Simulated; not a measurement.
# LiSe2Bi2Cd2O2S4, PBE: a self-consistent calculation at fixed positions

Program: an electronic-structure code (development build), plane waves with its own PAW datasets. The cell is a stack of two films. It was generated, and needn't be a real material.

## Input

Lengths are in Å, energies in eV and positions fractional. Keys for the starting density, mixing and convergence are left out.

```yaml
crystal:
  lattice:
    - [3.555417, 0.005639, -0.085449]
    - [-0.013116, -8.181222, 0.100937]
    - [-0.230929, -0.117274, 9.601368]
  atoms:
    - { symbol: Li, position: [0.432912, 0.584759, 0.143396] }
    - { symbol: Se, position: [0.909026, 0.822045, 0.148735] }
    - { symbol: Se, position: [0.407925, 0.274661, 0.078383] }
    - { symbol: Bi, position: [0.045966, 0.961219, 0.936404] }
    - { symbol: Bi, position: [0.546149, 0.352902, 0.831642] }
    - { symbol: Cd, position: [0.030554, 0.152252, 0.512675] }
    - { symbol: Cd, position: [0.049311, 0.647704, 0.511848] }
    - { symbol: O, position: [0.536408, 0.727146, 0.720342] }
    - { symbol: O, position: [0.554215, 0.576147, 0.296149] }
    - { symbol: S, position: [0.039847, 0.906096, 0.384691] }
    - { symbol: S, position: [0.04961, 0.393967, 0.626711] }
    - { symbol: S, position: [0.56369, 0.200626, 0.290804] }
    - { symbol: S, position: [0.543404, 0.104319, 0.726545] }
kpoints:
  mp_grid: { grid: [5, 3, 2], shift: [0.5, 0.5, 0.0] }
magnetization:
  spin_polarized: false
scf:
  occupations: { method: fermi_dirac, width: 0.0205 }
  lower_state_search: "off"
hamiltonian:
  pseudopotentials: { kind: paw }
  xc: pbe
basis:
  ecutwfc: 420
```

## Result

- Free energy: -57178.6813 eV per cell, -4398.3601 eV per atom (its zero depends on the PAW datasets)
- Energy extrapolated to zero smearing: -57178.6737 eV per cell
- Valence electrons: 141
- k-points at the start of the run: 16
- Spin: not polarised

Electrons near each atom are the smooth valence density's integral over a sphere (radii in Å: Li 1.40, Se 1.40, Bi 1.40, Cd 1.40, O 0.95, S 1.32). The spheres may overlap, only waves up to 11 Å⁻¹ are summed, and the values aren't ionic charges.

| Atom | Electrons |
|---|---|
| Li 1 | 4.45 |
| Se 2 | 15.09 |
| Se 3 | 15.22 |
| Bi 4 | 12.79 |
| Bi 5 | 13.02 |
| Cd 6 | 18.93 |
| Cd 7 | 18.69 |
| O 8 | 5.29 |
| O 9 | 5.46 |
| S 10 | 5.29 |
| S 11 | 5.56 |
| S 12 | 5.26 |
| S 13 | 5.48 |

Long-wave Fourier components of the smooth valence density, as its integral over the cell times exp(-iG·r), in electrons:

| h k l | d, Å | Re | Im |
|---|---|---|---|
| 0 0 1 | 9.591 | -7.25 | -0.81 |
| 0 1 0 | 8.179 | 6.50 | -7.89 |
| 0 1 1 | 6.300 | 20.4 | -9.11 |
| 0 1 -1 | 6.150 | -2.95 | -2.92 |
| 0 0 2 | 4.795 | 20.6 | -12.1 |
| 0 1 2 | 4.182 | 12.4 | -2.40 |
| 0 1 -2 | 4.093 | 4.89 | -9.52 |
| 0 2 0 | 4.090 | -24.2 | -7.85 |
| 0 2 1 | 3.796 | -0.18 | 50.0 |
| 0 2 -1 | 3.729 | 1.55 | 36.2 |
| 1 0 0 | 3.552 | 17.4 | -5.12 |
| 1 0 -1 | 3.385 | -30.8 | 7.90 |
| 1 0 1 | 3.280 | -26.9 | -0.12 |
| 1 -1 0 | 3.261 | 29.5 | -21.5 |

This state isn't known to be the ground state.
